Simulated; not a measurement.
# H2La, PBE0 with spin-orbit coupling: a self-consistent calculation at fixed positions

Program: an electronic-structure code (development build), plane waves with its own PAW datasets. The cell is strained, with displaced atoms. It was generated, and needn't be a real material.

## Input

Lengths are in Å, energies in eV and positions fractional. Keys for the starting density, mixing and convergence are left out.

```yaml
crystal:
  lattice:
    - [-0.006208, 2.765151, 2.84333]
    - [2.860365, 0.10173, 2.735392]
    - [2.832742, 2.629589, 0.129354]
  atoms:
    - { symbol: H, position: [0.231866, 0.225074, 0.273091] }
    - { symbol: H, position: [0.731422, 0.796062, 0.707036] }
    - { symbol: La, position: [0.96392, 0.003255, 0.036532] }
kpoints:
  mp_grid: { grid: [3, 4, 4], shift: [0, 0, 0] }
magnetization:
  noncollinear: true
  spin_orbit: true
scf:
  occupations: { method: fermi_dirac }
hamiltonian:
  pseudopotentials: { kind: paw_fr }
  xc: pbe0
basis:
  ecutwfc: 420
```

## Result

The hybrid ran on the mesh above. Its free energy and density were then corrected to a 6×6×6 mesh, by adding the change that a PBE run showed between the two meshes.

- Free energy: -6285.4712 eV per cell, -2095.1571 eV per atom (its zero depends on the PAW datasets)
- Valence electrons: 13
- k-points at the start of the run: 26
- Spin: spinor wavefunctions, with every site's spin moment under 0.01 μB

Electrons near each atom are the smooth valence density's integral over a sphere (radii in Å: H 0.66, La 1.40). The spheres may overlap, only waves up to 11 Å⁻¹ are summed, and the values aren't ionic charges.

| Atom | Electrons |
|---|---|
| H 1 | 0.70 |
| H 2 | 0.72 |
| La 3 | 8.22 |

Long-wave Fourier components of the smooth valence density, as its integral over the cell times exp(-iG·r), in electrons:

| h k l | d, Å | Re | Im |
|---|---|---|---|
| 1 0 0 | 3.260 | 4.40 | 1.01 |
| 1 1 1 | 3.249 | 4.46 | -0.10 |
| 0 1 0 | 3.081 | 4.47 | -0.11 |
| 0 0 1 | 3.041 | 3.60 | -0.91 |
| 0 1 1 | 2.849 | 2.04 | -0.91 |
| 1 1 0 | 2.717 | 1.86 | 0.61 |
| 1 0 1 | 2.639 | 1.81 | -0.25 |
| 2 1 1 | 1.982 | 2.34 | 0.51 |
| 1 2 1 | 1.975 | 2.34 | -0.01 |
| 1 0 -1 | 1.958 | 2.15 | 0.63 |
| 1 -1 0 | 1.949 | 2.19 | 0.48 |
| 1 1 2 | 1.924 | 2.11 | -0.14 |
| 0 1 -1 | 1.814 | 1.65 | 0.08 |
| 1 -1 -1 | 1.715 | 0.58 | 0.28 |

This state isn't known to be the ground state.
